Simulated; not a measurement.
# CuSi7C8, PBE: a self-consistent calculation at fixed positions

Program: an electronic-structure code (development build), plane waves with its own PAW datasets. The cell is a crystal's, with a point defect. It was generated, and needn't be a real material.

## Input

Lengths are in Å, energies in eV and positions fractional. Keys for the starting density, mixing and convergence are left out.

```yaml
crystal:
  lattice:
    - [0.0, 4.39595028, 4.39595028]
    - [4.39595028, 0.0, 4.39595028]
    - [4.39595028, 4.39595028, 0.0]
  atoms:
    - { symbol: Cu, position: [0.0, 0.0, 0.0], spin: 2.0 }
    - { symbol: Si, position: [0.0, 0.0, 0.5] }
    - { symbol: Si, position: [0.0, 0.5, 0.0] }
    - { symbol: Si, position: [0.0, 0.5, 0.5] }
    - { symbol: Si, position: [0.5, 0.0, 0.0] }
    - { symbol: Si, position: [0.5, 0.0, 0.5] }
    - { symbol: Si, position: [0.5, 0.5, 0.0] }
    - { symbol: Si, position: [0.5, 0.5, 0.5] }
    - { symbol: C, position: [0.125, 0.125, 0.125] }
    - { symbol: C, position: [0.125, 0.125, 0.625] }
    - { symbol: C, position: [0.125, 0.625, 0.125] }
    - { symbol: C, position: [0.125, 0.625, 0.625] }
    - { symbol: C, position: [0.625, 0.125, 0.125] }
    - { symbol: C, position: [0.625, 0.125, 0.625] }
    - { symbol: C, position: [0.625, 0.625, 0.125] }
    - { symbol: C, position: [0.625, 0.625, 0.625] }
kpoints:
  mp_grid: { grid: [4, 4, 4], shift: [0.0, 0.0, 0.0] }
magnetization:
  spin_polarized: true
scf:
  occupations: { method: fermi_dirac, width: 0.0706 }
hamiltonian:
  pseudopotentials: { kind: paw }
  xc: pbe
basis:
  ecutwfc: 420
total_charge: -1
```

## Result

- Free energy: -13071.6432 eV per cell, -816.9777 eV per atom (its zero depends on the PAW datasets)
- Energy extrapolated to zero smearing: -13071.6125 eV per cell
- Valence electrons: 80
- k-points at the start of the run: 8
- Spin: collinear, with every site's spin moment under 0.01 μB

Electrons near each atom are the smooth valence density's integral over a sphere (radii in Å: Cu 1.40, Si 1.40, C 1.06). The spheres may overlap, only waves up to 11 Å⁻¹ are summed, and the values aren't ionic charges.

| Atom | Electrons |
|---|---|
| Cu 1 | 19.72 |
| Si 2 | 4.50 |
| Si 3 | 4.50 |
| Si 4 | 4.50 |
| Si 5 | 4.50 |
| Si 6 | 4.50 |
| Si 7 | 4.50 |
| Si 8 | 4.48 |
| C 9 | 4.14 |
| C 10 | 4.14 |
| C 11 | 4.14 |
| C 12 | 4.23 |
| C 13 | 4.14 |
| C 14 | 4.23 |
| C 15 | 4.23 |
| C 16 | 4.23 |

Long-wave Fourier components of the smooth valence density, as its integral over the cell times exp(-iG·r), in electrons:

| h k l | d, Å | Re | Im |
|---|---|---|---|
| 0 0 1 | 5.076 | 14.6 | -0.05 |
| 0 1 0 | 5.076 | 14.6 | -0.05 |
| 1 0 0 | 5.076 | 14.6 | -0.05 |
| 1 1 1 | 5.076 | 14.6 | 0.05 |
| 0 1 1 | 4.396 | 14.4 | 0.00 |
| 1 0 1 | 4.396 | 14.4 | 0.00 |
| 1 1 0 | 4.396 | 14.4 | 0.00 |
| 0 1 -1 | 3.108 | 13.6 | 0.00 |
| 1 0 -1 | 3.108 | 13.6 | 0.00 |
| 1 1 2 | 3.108 | 13.6 | 0.00 |
| 1 2 1 | 3.108 | 13.6 | 0.00 |
| 1 -1 0 | 3.108 | 13.6 | 0.00 |
| 2 1 1 | 3.108 | 13.6 | 0.00 |
| 0 1 2 | 2.651 | 13.0 | 0.09 |

This state isn't known to be the ground state.
